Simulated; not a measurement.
# Ta6Mg2C4, PBE: a self-consistent calculation at fixed positions

Program: an electronic-structure code (development build), plane waves with its own PAW datasets. The cell is a known structure type with other elements put in, then strained and with its atoms displaced. It was generated, and needn't be a real material.

## Input

Lengths are in Å, energies in eV and positions fractional. Keys for the starting density, mixing and convergence are left out.

```yaml
crystal:
  lattice:
    - [3.040252, 0.007855, -0.00157]
    - [-1.513323, 2.649653, -0.002659]
    - [-0.009725, -0.024625, 18.990583]
  atoms:
    - { symbol: Ta, position: [0.649624, 0.357703, 0.63438] }
    - { symbol: Ta, position: [0.358224, 0.65545, 0.129673] }
    - { symbol: Ta, position: [0.59791, 0.284178, 0.861379] }
    - { symbol: Ta, position: [0.306242, 0.65357, 0.357959] }
    - { symbol: Ta, position: [0.02494, 0.020796, 0.496131] }
    - { symbol: Ta, position: [0.003274, 0.012934, 0.992425] }
    - { symbol: Mg, position: [0.021811, 0.943615, 0.749611] }
    - { symbol: Mg, position: [0.048866, 0.995844, 0.24901] }
    - { symbol: C, position: [0.261375, 0.560116, 0.570921] }
    - { symbol: C, position: [0.690566, 0.396076, 0.06785] }
    - { symbol: C, position: [0.337556, 0.607051, 0.934537] }
    - { symbol: C, position: [0.627536, 0.310311, 0.433166] }
kpoints:
  mp_grid: { grid: [7, 7, 1], shift: [0.5, 0.5, 0.0] }
magnetization:
  spin_polarized: false
scf:
  occupations: { method: fermi_dirac, width: 0.0879 }
  lower_state_search: "off"
hamiltonian:
  pseudopotentials: { kind: paw }
  xc: pbe
basis:
  ecutwfc: 420
```

## Result

- Free energy: -64445.4940 eV per cell, -5370.4578 eV per atom (its zero depends on the PAW datasets)
- Energy extrapolated to zero smearing: -64445.4285 eV per cell
- Valence electrons: 114
- k-points at the start of the run: 25
- Spin: not polarised

Electrons near each atom are the smooth valence density's integral over a sphere (radii in Å: Ta 1.40, Mg 1.40, C 1.06). The spheres may overlap, only waves up to 11 Å⁻¹ are summed, and the values aren't ionic charges.

| Atom | Electrons |
|---|---|
| Ta 1 | 11.70 |
| Ta 2 | 11.67 |
| Ta 3 | 11.51 |
| Ta 4 | 11.42 |
| Ta 5 | 11.89 |
| Ta 6 | 12.00 |
| Mg 7 | 9.50 |
| Mg 8 | 9.48 |
| C 9 | 4.25 |
| C 10 | 4.21 |
| C 11 | 4.33 |
| C 12 | 4.17 |

Long-wave Fourier components of the smooth valence density, as its integral over the cell times exp(-iG·r), in electrons:

| h k l | d, Å | Re | Im |
|---|---|---|---|
| 0 0 1 | 18.991 | 0.56 | 0.42 |
| 0 0 2 | 9.495 | 8.06 | 1.01 |
| 0 0 3 | 6.330 | 1.04 | 0.64 |
| 0 0 4 | 4.748 | -2.63 | -0.76 |
| 0 0 5 | 3.798 | -1.58 | 0.46 |
| 0 0 6 | 3.165 | 1.86 | 4.99 |
| 0 0 7 | 2.713 | -1.00 | 0.95 |
| 0 1 0 | 2.654 | 7.19 | -0.46 |
| 1 0 0 | 2.644 | 7.55 | -6.24 |
| 1 -1 0 | 2.632 | 12.8 | -5.63 |
| 0 1 -1 | 2.629 | -8.96 | 0.69 |
| 0 1 1 | 2.627 | 10.7 | 1.54 |
| 1 0 -1 | 2.619 | 8.86 | 1.85 |
| 1 0 1 | 2.618 | -13.0 | -0.32 |

This state isn't known to be the ground state.
